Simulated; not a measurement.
# O7Mn2Pt2, PBE: a self-consistent calculation at fixed positions

Program: an electronic-structure code (development build), plane waves with its own PAW datasets. The cell is a known structure type with other elements put in, at an estimated volume. It was generated, and needn't be a real material.

## Input

Lengths are in Å, energies in eV and positions fractional. Keys for the starting density, mixing and convergence are left out.

```yaml
crystal:
  lattice:
    - [3.240869, 4.194066, 0.0]
    - [3.240869, -4.194066, 0.0]
    - [0.972759, 0.0, -4.330564]
  atoms:
    - { symbol: O, position: [0.0, 0.0, 0.0] }
    - { symbol: O, position: [0.388, 0.078, 0.292] }
    - { symbol: O, position: [0.922, 0.612, 0.708] }
    - { symbol: O, position: [0.612, 0.922, 0.708] }
    - { symbol: O, position: [0.078, 0.388, 0.292] }
    - { symbol: Mn, position: [0.307, 0.693, 0.5] }
    - { symbol: Mn, position: [0.693, 0.307, 0.5] }
    - { symbol: Pt, position: [0.21, 0.21, 0.108] }
    - { symbol: Pt, position: [0.79, 0.79, 0.892] }
    - { symbol: O, position: [0.392, 0.392, 0.767] }
    - { symbol: O, position: [0.608, 0.608, 0.233] }
kpoints:
  mp_grid: { grid: [4, 4, 4], shift: [0.5, 0.5, 0.5] }
magnetization:
  spin_polarized: false
scf:
  occupations: { method: fermi_dirac }
  lower_state_search: "off"
hamiltonian:
  pseudopotentials: { kind: paw }
  xc: pbe
basis:
  ecutwfc: 420
```

## Result

- Free energy: -36778.7223 eV per cell, -3343.5202 eV per atom (its zero depends on the PAW datasets)
- Energy extrapolated to zero smearing: -36778.5736 eV per cell
- Valence electrons: 108
- k-points at the start of the run: 20
- Spin: not polarised

Electrons near each atom are the smooth valence density's integral over a sphere (radii in Å: O 0.95, Mn 1.40, Pt 1.40). The spheres may overlap, only waves up to 11 Å⁻¹ are summed, and the values aren't ionic charges.

| Atom | Electrons |
|---|---|
| O 1 | 6.92 |
| O 2 | 6.19 |
| O 3 | 6.19 |
| O 4 | 6.19 |
| O 5 | 6.19 |
| Mn 6 | 14.80 |
| Mn 7 | 14.80 |
| Pt 8 | 21.35 |
| Pt 9 | 21.35 |
| O 10 | 5.94 |
| O 11 | 5.94 |

Long-wave Fourier components of the smooth valence density, as its integral over the cell times exp(-iG·r), in electrons:

| h k l | d, Å | Re | Im |
|---|---|---|---|
| 0 1 0 | 5.050 | -3.66 | 0.00 |
| 1 0 0 | 5.050 | -3.66 | 0.00 |
| 0 0 1 | 4.331 | -2.69 | 0.00 |
| 1 -1 0 | 4.194 | 16.2 | 0.00 |
| 0 1 1 | 3.615 | -2.78 | 0.00 |
| 1 0 1 | 3.615 | -2.78 | 0.00 |
| 1 1 0 | 3.162 | -9.23 | 0.00 |
| 0 1 -1 | 3.035 | 31.9 | 0.00 |
| 1 0 -1 | 3.035 | 31.9 | 0.00 |
| 1 -1 1 | 3.013 | 39.4 | 0.00 |
| 1 -1 -1 | 3.013 | 39.4 | 0.00 |
| 1 1 1 | 2.871 | -43.3 | 0.00 |
| 1 -2 0 | 2.557 | 17.2 | 0.00 |
| 2 -1 0 | 2.557 | 17.2 | 0.00 |

This state isn't known to be the ground state.
